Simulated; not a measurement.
# K2Sb2S2, PBE: a self-consistent calculation at fixed positions

Program: an electronic-structure code (development build), plane waves with its own PAW datasets. The cell is a known structure type with other elements put in, at an estimated volume. It was generated, and needn't be a real material.

## Input

Lengths are in Å, energies in eV and positions fractional. Keys for the starting density, mixing and convergence are left out.

```yaml
crystal:
  lattice:
    - [4.807358, 0.0, 0.0]
    - [0.0, 4.807358, 0.0]
    - [0.0, 0.0, 8.433906]
  atoms:
    - { symbol: K, position: [0.0, 0.5, 0.656] }
    - { symbol: K, position: [0.5, 0.0, 0.344] }
    - { symbol: Sb, position: [0.0, 0.5, 0.196] }
    - { symbol: Sb, position: [0.5, 0.0, 0.804] }
    - { symbol: S, position: [0.0, 0.0, 0.0] }
    - { symbol: S, position: [0.5, 0.5, 0.0] }
kpoints:
  mp_grid: { grid: [4, 4, 2], shift: [0.5, 0.5, 0.5] }
magnetization:
  spin_polarized: false
scf:
  occupations: { method: methfessel_paxton, width: 0.1493 }
  lower_state_search: "off"
hamiltonian:
  pseudopotentials: { kind: paw }
  xc: pbe
basis:
  ecutwfc: 420
```

## Result

- Free energy: -17848.4746 eV per cell, -2974.7458 eV per atom (its zero depends on the PAW datasets)
- Energy extrapolated to zero smearing: -17848.4690 eV per cell
- Valence electrons: 60
- k-points at the start of the run: 3
- Spin: not polarised

Electrons near each atom are the smooth valence density's integral over a sphere (radii in Å: K 1.40, Sb 1.40, S 1.32). The spheres may overlap, only waves up to 11 Å⁻¹ are summed, and the values aren't ionic charges.

| Atom | Electrons |
|---|---|
| K 1 | 7.83 |
| K 2 | 7.83 |
| Sb 3 | 12.87 |
| Sb 4 | 12.87 |
| S 5 | 5.08 |
| S 6 | 5.08 |

Long-wave Fourier components of the smooth valence density, as its integral over the cell times exp(-iG·r), in electrons:

| h k l | d, Å | Re | Im |
|---|---|---|---|
| 0 0 1 | 8.434 | 11.1 | 0.00 |
| 0 0 2 | 4.217 | -14.3 | 0.00 |
| 0 1 1 | 4.176 | 0.00 | 10.3 |
| 0 1 -1 | 4.176 | 0.00 | -10.3 |
| 1 0 1 | 4.176 | 0.00 | -10.3 |
| 1 0 -1 | 4.176 | 0.00 | 10.3 |
| 1 1 0 | 3.399 | -24.2 | 0.00 |
| 1 -1 0 | 3.399 | -24.2 | 0.00 |
| 0 1 2 | 3.170 | 0.00 | 21.2 |
| 0 1 -2 | 3.170 | 0.00 | -21.2 |
| 1 0 2 | 3.170 | 0.00 | -21.2 |
| 1 0 -2 | 3.170 | 0.00 | 21.2 |
| 1 1 1 | 3.153 | 5.43 | 0.00 |
| 1 1 -1 | 3.153 | 5.43 | 0.00 |

This state isn't known to be the ground state.
